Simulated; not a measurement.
# SnBi2Br6, PBEsol with spin-orbit coupling: a self-consistent calculation at fixed positions

Program: an electronic-structure code (development build), plane waves with its own PAW datasets. The cell is a known structure type with other elements put in, at an estimated volume. It was generated, and needn't be a real material.

## Input

Lengths are in Å, energies in eV and positions fractional. Keys for the starting density, mixing and convergence are left out.

```yaml
crystal:
  lattice:
    - [0.0, 5.024904, 5.024904]
    - [5.024904, 0.0, 5.024904]
    - [5.024904, 5.024904, 0.0]
  atoms:
    - { symbol: Sn, position: [0.0, 0.0, 0.0] }
    - { symbol: Bi, position: [0.25, 0.25, 0.25] }
    - { symbol: Bi, position: [0.75, 0.75, 0.75] }
    - { symbol: Br, position: [0.76, 0.24, 0.24] }
    - { symbol: Br, position: [0.24, 0.76, 0.24] }
    - { symbol: Br, position: [0.24, 0.76, 0.76] }
    - { symbol: Br, position: [0.76, 0.24, 0.76] }
    - { symbol: Br, position: [0.24, 0.24, 0.76] }
    - { symbol: Br, position: [0.76, 0.76, 0.24] }
kpoints:
  mp_grid: { grid: [3, 3, 3], shift: [0.0, 0.0, 0.0] }
magnetization:
  noncollinear: true
  spin_orbit: true
scf:
  occupations: { method: fermi_dirac }
hamiltonian:
  pseudopotentials: { kind: paw_fr }
  xc: pbesol
basis:
  ecutwfc: 420
```

## Result

- Free energy: -46940.7477 eV per cell, -5215.6386 eV per atom (its zero depends on the PAW datasets)
- Energy extrapolated to zero smearing: -46940.7363 eV per cell
- Valence electrons: 86
- k-points at the start of the run: 4
- Spin: spinor wavefunctions, with every site's spin moment under 0.01 μB

Electrons near each atom are the smooth valence density's integral over a sphere (radii in Å: Sn 1.40, Bi 1.40, Br 1.40). The spheres may overlap, only waves up to 11 Å⁻¹ are summed, and the values aren't ionic charges.

| Atom | Electrons |
|---|---|
| Sn 1 | 12.82 |
| Bi 2 | 12.68 |
| Bi 3 | 12.68 |
| Br 4 | 6.16 |
| Br 5 | 6.16 |
| Br 6 | 6.16 |
| Br 7 | 6.16 |
| Br 8 | 6.16 |
| Br 9 | 6.16 |

Long-wave Fourier components of the smooth valence density, as its integral over the cell times exp(-iG·r), in electrons:

| h k l | d, Å | Re | Im |
|---|---|---|---|
| 0 0 1 | 5.802 | 13.7 | 0.00 |
| 0 1 0 | 5.802 | 13.7 | 0.00 |
| 1 0 0 | 5.802 | 13.7 | 0.00 |
| 1 1 1 | 5.802 | 13.7 | 0.00 |
| 0 1 1 | 5.025 | -1.76 | 0.00 |
| 1 0 1 | 5.025 | -1.76 | 0.00 |
| 1 1 0 | 5.025 | -1.76 | 0.00 |
| 0 1 -1 | 3.553 | 20.3 | 0.00 |
| 1 0 -1 | 3.553 | 20.3 | 0.00 |
| 1 1 2 | 3.553 | 20.3 | 0.00 |
| 1 2 1 | 3.553 | 20.3 | 0.00 |
| 1 -1 0 | 3.553 | 20.3 | 0.00 |
| 2 1 1 | 3.553 | 20.3 | 0.00 |
| 0 1 2 | 3.030 | 7.78 | 0.00 |

This state isn't known to be the ground state.
